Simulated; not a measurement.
# Yb4Sn2Ir8, a composed functional: a self-consistent calculation at fixed positions

Program: an electronic-structure code (development build), plane waves with its own PAW datasets. The cell is a known structure type with other elements put in, at an estimated volume. It was generated, and needn't be a real material.

## Input

Lengths are in Å, energies in eV and positions fractional. Keys for the starting density, mixing and convergence are left out.

```yaml
crystal:
  lattice:
    - [-9.164956, 0.0, 0.0]
    - [0.0, -4.735885, 3.326832]
    - [0.0, 4.735885, 3.326832]
  atoms:
    - { symbol: Yb, position: [0.0, 0.20747, 0.20747] }
    - { symbol: Yb, position: [0.5, 0.20747, 0.20747] }
    - { symbol: Yb, position: [0.75, 0.47938, 0.85786] }
    - { symbol: Yb, position: [0.25, 0.85786, 0.47938] }
    - { symbol: Sn, position: [0.75, 0.90394, 0.45694] }
    - { symbol: Sn, position: [0.25, 0.45694, 0.90394] }
    - { symbol: Ir, position: [0.9438, 0.09856, 0.64564] }
    - { symbol: Ir, position: [0.0562, 0.64564, 0.09856] }
    - { symbol: Ir, position: [0.5562, 0.09856, 0.64564] }
    - { symbol: Ir, position: [0.4438, 0.64564, 0.09856] }
    - { symbol: Ir, position: [0.75, 0.5092, 0.3848] }
    - { symbol: Ir, position: [0.25, 0.3848, 0.5092] }
    - { symbol: Ir, position: [0.75, 0.9522, 0.0936] }
    - { symbol: Ir, position: [0.25, 0.0936, 0.9522] }
kpoints:
  mp_grid: { grid: [2, 4, 4], shift: [0.5, 0.0, 0.0] }
magnetization:
  spin_polarized: false
scf:
  occupations: { method: fermi_dirac, width: 0.0425 }
  lower_state_search: standard
hamiltonian:
  pseudopotentials: { kind: paw }
  xc: { exchange: r2scan, correlation: pbe }
basis:
  ecutwfc: 500
```

## Result

- Free energy: -162846.7590 eV per cell, -11631.9114 eV per atom (its zero depends on the PAW datasets)
- Energy extrapolated to zero smearing: -162846.6843 eV per cell
- Valence electrons: 260
- k-points at the start of the run: 7
- Spin: not polarised

Electrons near each atom are the smooth valence density's integral over a sphere (radii in Å: Yb 1.40, Sn 1.40, Ir 1.40). The spheres may overlap, only waves up to 11 Å⁻¹ are summed, and the values aren't ionic charges.

| Atom | Electrons |
|---|---|
| Yb 1 | 22.25 |
| Yb 2 | 22.25 |
| Yb 3 | 22.21 |
| Yb 4 | 22.21 |
| Sn 5 | 14.04 |
| Sn 6 | 14.04 |
| Ir 7 | 16.17 |
| Ir 8 | 16.17 |
| Ir 9 | 16.17 |
| Ir 10 | 16.17 |
| Ir 11 | 16.25 |
| Ir 12 | 16.25 |
| Ir 13 | 16.30 |
| Ir 14 | 16.30 |

Long-wave Fourier components of the smooth valence density, as its integral over the cell times exp(-iG·r), in electrons:

| h k l | d, Å | Re | Im |
|---|---|---|---|
| 0 0 1 | 5.445 | 8.16 | -29.6 |
| 0 1 0 | 5.445 | 8.16 | -29.6 |
| 0 1 -1 | 4.736 | -25.1 | 0.00 |
| 1 0 1 | 4.681 | -0.68 | 1.22 |
| 1 0 -1 | 4.681 | 0.68 | 1.22 |
| 1 1 0 | 4.681 | 0.68 | -1.22 |
| 1 -1 0 | 4.681 | -0.68 | -1.22 |
| 2 0 0 | 4.582 | -34.4 | 0.00 |
| 1 1 -1 | 4.207 | -16.6 | 0.00 |
| 1 -1 1 | 4.207 | 16.6 | 0.00 |
| 2 0 1 | 3.506 | 20.3 | -35.1 |
| 2 0 -1 | 3.506 | 20.3 | 35.1 |
| 2 1 0 | 3.506 | 20.3 | -35.1 |
| 2 -1 0 | 3.506 | 20.3 | 35.1 |

This state isn't known to be the ground state.
